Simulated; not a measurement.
# H4Cu2Si2Ho2, PBE: a self-consistent calculation at fixed positions

Program: an electronic-structure code (development build), plane waves with its own PAW datasets. The cell is a stack of two films. It was generated, and needn't be a real material.

## Input

Lengths are in Å, energies in eV and positions fractional. Keys for the starting density, mixing and convergence are left out.

```yaml
crystal:
  lattice:
    - [7.433338, -0.042949, 0.038631]
    - [-0.027228, 4.746369, -0.000179]
    - [0.03987, -0.000291, 7.74792]
  atoms:
    - { symbol: H, position: [0.341628, 0.787585, 0.404203] }
    - { symbol: H, position: [0.84855, 0.760674, 0.384321] }
    - { symbol: H, position: [0.596621, 0.263338, 0.131109] }
    - { symbol: H, position: [0.109867, 0.28495, 0.123467] }
    - { symbol: Cu, position: [0.723561, 0.639605, 0.74588] }
    - { symbol: Cu, position: [0.222061, 0.123458, 0.593473] }
    - { symbol: Si, position: [0.220107, 0.632261, 0.746696] }
    - { symbol: Si, position: [0.715827, 0.118116, 0.597867] }
    - { symbol: Ho, position: [0.45887, 0.151178, 0.893195] }
    - { symbol: Ho, position: [0.965728, 0.103509, 0.884272] }
kpoints:
  mp_grid: { grid: [3, 4, 3], shift: [0.5, 0.0, 0.5] }
magnetization:
  spin_polarized: false
scf:
  occupations: { method: fermi_dirac }
  lower_state_search: "off"
hamiltonian:
  pseudopotentials: { kind: paw }
  xc: pbe
basis:
  ecutwfc: 420
```

## Result

- Free energy: -37211.2170 eV per cell, -3721.1217 eV per atom (its zero depends on the PAW datasets)
- Energy extrapolated to zero smearing: -37210.4796 eV per cell
- Valence electrons: 92
- k-points at the start of the run: 19
- Spin: not polarised

Electrons near each atom are the smooth valence density's integral over a sphere (radii in Å: H 0.66, Cu 1.40, Si 1.40, Ho 1.40). The spheres may overlap, only waves up to 11 Å⁻¹ are summed, and the values aren't ionic charges.

| Atom | Electrons |
|---|---|
| H 1 | 0.46 |
| H 2 | 0.45 |
| H 3 | 0.58 |
| H 4 | 0.56 |
| Cu 5 | 18.21 |
| Cu 6 | 18.14 |
| Si 7 | 2.90 |
| Si 8 | 2.84 |
| Ho 9 | 18.84 |
| Ho 10 | 18.84 |

Long-wave Fourier components of the smooth valence density, as its integral over the cell times exp(-iG·r), in electrons:

| h k l | d, Å | Re | Im |
|---|---|---|---|
| 0 0 1 | 7.748 | 10.9 | 55.4 |
| 1 0 0 | 7.433 | 0.23 | -0.87 |
| 1 0 1 | 5.391 | -8.63 | 10.8 |
| 1 0 -1 | 5.336 | 3.66 | 11.1 |
| 0 1 0 | 4.746 | 24.7 | -23.0 |
| 0 1 1 | 4.047 | 13.2 | 0.09 |
| 0 1 -1 | 4.047 | -1.53 | -19.9 |
| 1 -1 0 | 4.021 | 28.6 | -18.3 |
| 1 1 0 | 3.979 | -15.6 | -18.9 |
| 0 0 2 | 3.874 | -5.97 | 13.3 |
| 2 0 0 | 3.716 | -5.63 | 1.67 |
| 1 -1 1 | 3.577 | 5.86 | 26.4 |
| 1 -1 -1 | 3.561 | -19.2 | -17.0 |
| 1 1 1 | 3.548 | 23.2 | 1.11 |

This state isn't known to be the ground state.
